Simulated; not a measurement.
# Sc4Hg4, a composed functional: a self-consistent calculation at fixed positions

Program: an electronic-structure code (development build), plane waves with its own PAW datasets. The cell is a slab in vacuum. It was generated, and needn't be a real material.

## Input

Lengths are in Å, energies in eV and positions fractional. Keys for the starting density, mixing and convergence are left out.

```yaml
crystal:
  lattice:
    - [3.41703, 0.0, 0.0]
    - [0.000926, -3.419187, 0.0]
    - [0.0, 0.0, 26.392545]
  atoms:
    - { symbol: Sc, position: [0.515223, 0.584871, 0.096132] }
    - { symbol: Sc, position: [0.520144, 0.486283, 0.226428] }
    - { symbol: Sc, position: [0.469909, 0.51135, 0.35546] }
    - { symbol: Sc, position: [0.463974, 0.513151, 0.482806] }
    - { symbol: Hg, position: [0.965667, 0.061821, 0.034317] }
    - { symbol: Hg, position: [0.972606, 0.995973, 0.16111] }
    - { symbol: Hg, position: [0.971301, 0.96675, 0.294294] }
    - { symbol: Hg, position: [0.978087, 0.999446, 0.418718] }
kpoints:
  mp_grid: { grid: [5, 5, 1], shift: [0.5, 0.0, 0.0] }
magnetization:
  spin_polarized: false
scf:
  occupations: { method: fermi_dirac, width: 0.039 }
  lower_state_search: "off"
hamiltonian:
  pseudopotentials: { kind: paw }
  xc:
    exchange: { pbe: { weight: 1.0, kappa: 0.553, mu: 0.1817 } }
    correlation: lyp
basis:
  ecutwfc: 420
```

## Result

- Free energy: -63405.7514 eV per cell, -7925.7189 eV per atom (its zero depends on the PAW datasets)
- Energy extrapolated to zero smearing: -63405.7223 eV per cell
- Valence electrons: 124
- k-points at the start of the run: 13
- Spin: not polarised

Electrons near each atom are the smooth valence density's integral over a sphere (radii in Å: Sc 1.40, Hg 1.40). The spheres may overlap, only waves up to 11 Å⁻¹ are summed, and the values aren't ionic charges.

| Atom | Electrons |
|---|---|
| Sc 1 | 9.62 |
| Sc 2 | 9.55 |
| Sc 3 | 9.63 |
| Sc 4 | 9.44 |
| Hg 5 | 18.63 |
| Hg 6 | 18.84 |
| Hg 7 | 18.84 |
| Hg 8 | 18.84 |

Long-wave Fourier components of the smooth valence density, as its integral over the cell times exp(-iG·r), in electrons:

| h k l | d, Å | Re | Im |
|---|---|---|---|
| 0 0 1 | 26.392 | 0.20 | -76.6 |
| 0 0 2 | 13.196 | 4.17 | 0.85 |
| 0 0 3 | 8.797 | 2.44 | -27.5 |
| 0 0 4 | 6.598 | 1.38 | -0.99 |
| 0 0 5 | 5.279 | 2.36 | -14.9 |
| 0 0 6 | 4.399 | 5.19 | 1.57 |
| 0 0 7 | 3.770 | 15.3 | -19.9 |
| 0 1 0 | 3.419 | 27.1 | 2.14 |
| 1 0 0 | 3.417 | 26.9 | 8.43 |
| 0 1 1 | 3.391 | 12.9 | -21.2 |
| 0 1 -1 | 3.391 | 5.17 | 13.8 |
| 1 0 1 | 3.389 | 14.7 | -12.3 |
| 1 0 -1 | 3.389 | 2.74 | 21.9 |
| 0 1 2 | 3.310 | -0.08 | -4.43 |

This state isn't known to be the ground state.
